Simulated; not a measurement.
# ZrK2H2O6, r2SCAN: a self-consistent calculation at fixed positions

Program: an electronic-structure code (development build), plane waves with its own PAW datasets. The cell is a known structure type with other elements put in, then strained and with its atoms displaced. It was generated, and needn't be a real material.

## Input

Lengths are in Å, energies in eV and positions fractional. Keys for the starting density, mixing and convergence are left out.

```yaml
crystal:
  lattice:
    - [2.951342, 4.509774, -0.081689]
    - [-2.65042, 4.336037, -0.005442]
    - [-0.184584, -3.004206, 5.976442]
  atoms:
    - { symbol: Zr, position: [0.002009, 0.016373, 0.004444] }
    - { symbol: K, position: [0.197065, 0.221628, 0.621212] }
    - { symbol: K, position: [0.810592, 0.766282, 0.362897] }
    - { symbol: H, position: [0.402645, 0.420613, 0.219184] }
    - { symbol: H, position: [0.602206, 0.629195, 0.810976] }
    - { symbol: O, position: [0.249327, 0.245268, 0.204179] }
    - { symbol: O, position: [0.697303, 0.284138, 0.213697] }
    - { symbol: O, position: [0.242116, 0.700991, 0.200522] }
    - { symbol: O, position: [0.311853, 0.740272, 0.796387] }
    - { symbol: O, position: [0.735059, 0.739224, 0.772323] }
    - { symbol: O, position: [0.747403, 0.273066, 0.778305] }
kpoints:
  mp_grid: { grid: [4, 4, 3], shift: [0.0, 0.5, 0.0] }
magnetization:
  spin_polarized: false
scf:
  occupations: { method: gaussian, width: 0.0836 }
  lower_state_search: "off"
hamiltonian:
  pseudopotentials: { kind: paw }
  xc: r2scan
basis:
  ecutwfc: 500
```

## Result

- Free energy: -10719.2356 eV per cell, -974.4760 eV per atom (its zero depends on the PAW datasets)
- Energy extrapolated to zero smearing: -10719.2097 eV per cell
- Valence electrons: 68
- k-points at the start of the run: 24
- Spin: not polarised

Electrons near each atom are the smooth valence density's integral over a sphere (radii in Å: Zr 1.40, K 1.40, H 0.66, O 0.95). The spheres may overlap, only waves up to 11 Å⁻¹ are summed, and the values aren't ionic charges.

| Atom | Electrons |
|---|---|
| Zr 1 | 10.42 |
| K 2 | 7.85 |
| K 3 | 7.86 |
| H 4 | 0.60 |
| H 5 | 0.67 |
| O 6 | 5.62 |
| O 7 | 5.51 |
| O 8 | 5.55 |
| O 9 | 5.50 |
| O 10 | 5.55 |
| O 11 | 5.51 |

Long-wave Fourier components of the smooth valence density, as its integral over the cell times exp(-iG·r), in electrons:

| h k l | d, Å | Re | Im |
|---|---|---|---|
| 0 0 1 | 5.945 | 7.69 | -0.57 |
| 1 0 0 | 4.657 | 7.83 | -0.11 |
| 0 1 0 | 4.460 | 4.85 | -0.74 |
| 1 0 -1 | 4.334 | 6.43 | 0.40 |
| 1 1 -1 | 4.304 | 7.76 | -0.86 |
| 0 1 -1 | 4.061 | 7.15 | -1.32 |
| 1 1 0 | 3.929 | 6.66 | -2.00 |
| 1 0 1 | 3.235 | -0.22 | -2.56 |
| 0 1 1 | 3.219 | 2.09 | 1.05 |
| 1 1 -2 | 3.166 | 1.31 | -0.73 |
| 0 0 2 | 2.973 | -18.7 | -1.99 |
| 1 0 -2 | 2.924 | 22.0 | -1.53 |
| 0 1 -2 | 2.800 | 22.1 | -1.07 |
| 1 -1 0 | 2.796 | 8.14 | 0.08 |

This state isn't known to be the ground state.
